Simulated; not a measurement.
# CsRb4As3, PBE: a self-consistent calculation at fixed positions

Program: an electronic-structure code (development build), plane waves with its own PAW datasets. The cell is a known structure type with other elements put in, then strained and with its atoms displaced. It was generated, and needn't be a real material.

## Input

Lengths are in Å, energies in eV and positions fractional. Keys for the starting density, mixing and convergence are left out.

```yaml
crystal:
  lattice:
    - [5.149445, 0.023851, -0.025818]
    - [0.023851, 4.872005, -0.100152]
    - [-0.06531, -0.253345, 12.63091]
  atoms:
    - { symbol: Cs, position: [0.026667, 0.956935, 0.48495] }
    - { symbol: Rb, position: [0.004822, 0.477519, 0.139562] }
    - { symbol: Rb, position: [0.534852, 0.015107, 0.139425] }
    - { symbol: Rb, position: [0.962354, 0.48509, 0.862398] }
    - { symbol: Rb, position: [0.51023, 0.995753, 0.861074] }
    - { symbol: As, position: [0.5141, 0.506727, 0.286095] }
    - { symbol: As, position: [0.472847, 0.559395, 0.733196] }
    - { symbol: As, position: [0.040652, 0.987952, 0.980498] }
kpoints:
  mp_grid: { grid: [4, 4, 2], shift: [0.5, 0.5, 0.0] }
magnetization:
  spin_polarized: false
scf:
  occupations: { method: fermi_dirac, width: 0.0213 }
  lower_state_search: "off"
hamiltonian:
  pseudopotentials: { kind: paw }
  xc: pbe
basis:
  ecutwfc: 420
```

## Result

- Free energy: -33304.3294 eV per cell, -4163.0412 eV per atom (its zero depends on the PAW datasets)
- Energy extrapolated to zero smearing: -33304.3144 eV per cell
- Valence electrons: 90
- k-points at the start of the run: 16
- Spin: not polarised

Electrons near each atom are the smooth valence density's integral over a sphere (radii in Å: Cs 1.40, Rb 1.40, As 1.40). The spheres may overlap, only waves up to 11 Å⁻¹ are summed, and the values aren't ionic charges.

| Atom | Electrons |
|---|---|
| Cs 1 | 6.66 |
| Rb 2 | 7.55 |
| Rb 3 | 7.56 |
| Rb 4 | 7.62 |
| Rb 5 | 7.64 |
| As 6 | 13.84 |
| As 7 | 13.89 |
| As 8 | 14.12 |

Long-wave Fourier components of the smooth valence density, as its integral over the cell times exp(-iG·r), in electrons:

| h k l | d, Å | Re | Im |
|---|---|---|---|
| 0 0 1 | 12.623 | 23.3 | 1.22 |
| 0 0 2 | 6.311 | -10.8 | 7.82 |
| 1 0 0 | 5.149 | -7.41 | -2.14 |
| 0 1 0 | 4.869 | -6.50 | 5.81 |
| 1 0 -1 | 4.784 | 8.12 | -1.02 |
| 1 0 1 | 4.751 | 14.1 | 0.30 |
| 0 1 -1 | 4.606 | 16.3 | -4.06 |
| 0 1 1 | 4.482 | 6.63 | -0.59 |
| 0 0 3 | 4.207 | -2.05 | 1.13 |
| 1 0 -2 | 4.009 | 38.5 | -3.86 |
| 1 0 2 | 3.970 | 37.0 | -2.44 |
| 0 1 -2 | 3.933 | 37.7 | -3.09 |
| 0 1 2 | 3.782 | 35.8 | -1.56 |
| 1 1 0 | 3.554 | 17.5 | -5.73 |

This state isn't known to be the ground state.
